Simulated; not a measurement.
# Si2Dy, a composed functional: a self-consistent calculation at fixed positions

Program: an electronic-structure code (development build), plane waves with its own PAW datasets. The cell is a known structure type with other elements put in, at an estimated volume. It was generated, and needn't be a real material.

## Input

Lengths are in Å, energies in eV and positions fractional. Keys for the starting density, mixing and convergence are left out.

```yaml
crystal:
  lattice:
    - [1.870905, 3.240497, 0.0]
    - [-1.870905, 3.240497, 0.0]
    - [0.0, 0.0, 4.442763]
  atoms:
    - { symbol: Si, position: [0.3333, 0.3334, 0.5] }
    - { symbol: Si, position: [0.6666, 0.6667, 0.5] }
    - { symbol: Dy, position: [0.0, 0.0, 0.0] }
kpoints:
  mp_grid: { grid: [6, 6, 4], shift: [0.0, 0.0, 0.5] }
magnetization:
  spin_polarized: false
scf:
  occupations: { method: fermi_dirac }
  lower_state_search: standard
hamiltonian:
  pseudopotentials: { kind: paw }
  xc: { exchange: r2scan, correlation: pbe }
basis:
  ecutwfc: 500
```

## Result

- Free energy: -11891.5386 eV per cell, -3963.8462 eV per atom (its zero depends on the PAW datasets)
- Energy extrapolated to zero smearing: -11891.4107 eV per cell
- Valence electrons: 28
- k-points at the start of the run: 72 (the crystal's symmetry wasn't imposed)
- Spin: not polarised

Electrons near each atom are the smooth valence density's integral over a sphere (radii in Å: Si 1.40, Dy 1.40). The spheres may overlap, only waves up to 11 Å⁻¹ are summed, and the values aren't ionic charges.

| Atom | Electrons |
|---|---|
| Si 1 | 4.07 |
| Si 2 | 4.07 |
| Dy 3 | 17.90 |

Long-wave Fourier components of the smooth valence density, as the integral over the cell of the density times exp(-iG·r), in electrons:

| h k l | d, Å | Re | Im |
|---|---|---|---|
| 0 0 1 | 4.443 | 11.2 | 0.00 |
| 0 1 0 | 3.240 | 11.9 | 0.00 |
| 1 0 0 | 3.240 | 11.9 | 0.00 |
| 1 1 0 | 3.240 | 11.9 | 0.00 |
| 0 1 1 | 2.618 | 12.0 | 0.00 |
| 0 1 -1 | 2.618 | 12.0 | 0.00 |
| 1 0 1 | 2.618 | 12.0 | 0.00 |
| 1 0 -1 | 2.618 | 12.0 | 0.00 |
| 1 1 1 | 2.618 | 12.0 | 0.00 |
| 1 1 -1 | 2.618 | 12.0 | 0.00 |
| 0 0 2 | 2.221 | 10.1 | 0.00 |
| 1 -1 0 | 1.871 | 7.71 | 0.00 |
| 1 2 0 | 1.871 | 7.71 | 0.00 |
| 2 1 0 | 1.871 | 7.71 | 0.00 |

This state isn't known to be the ground state. Spin polarisation was switched off, and a magnetic state may lie much lower.
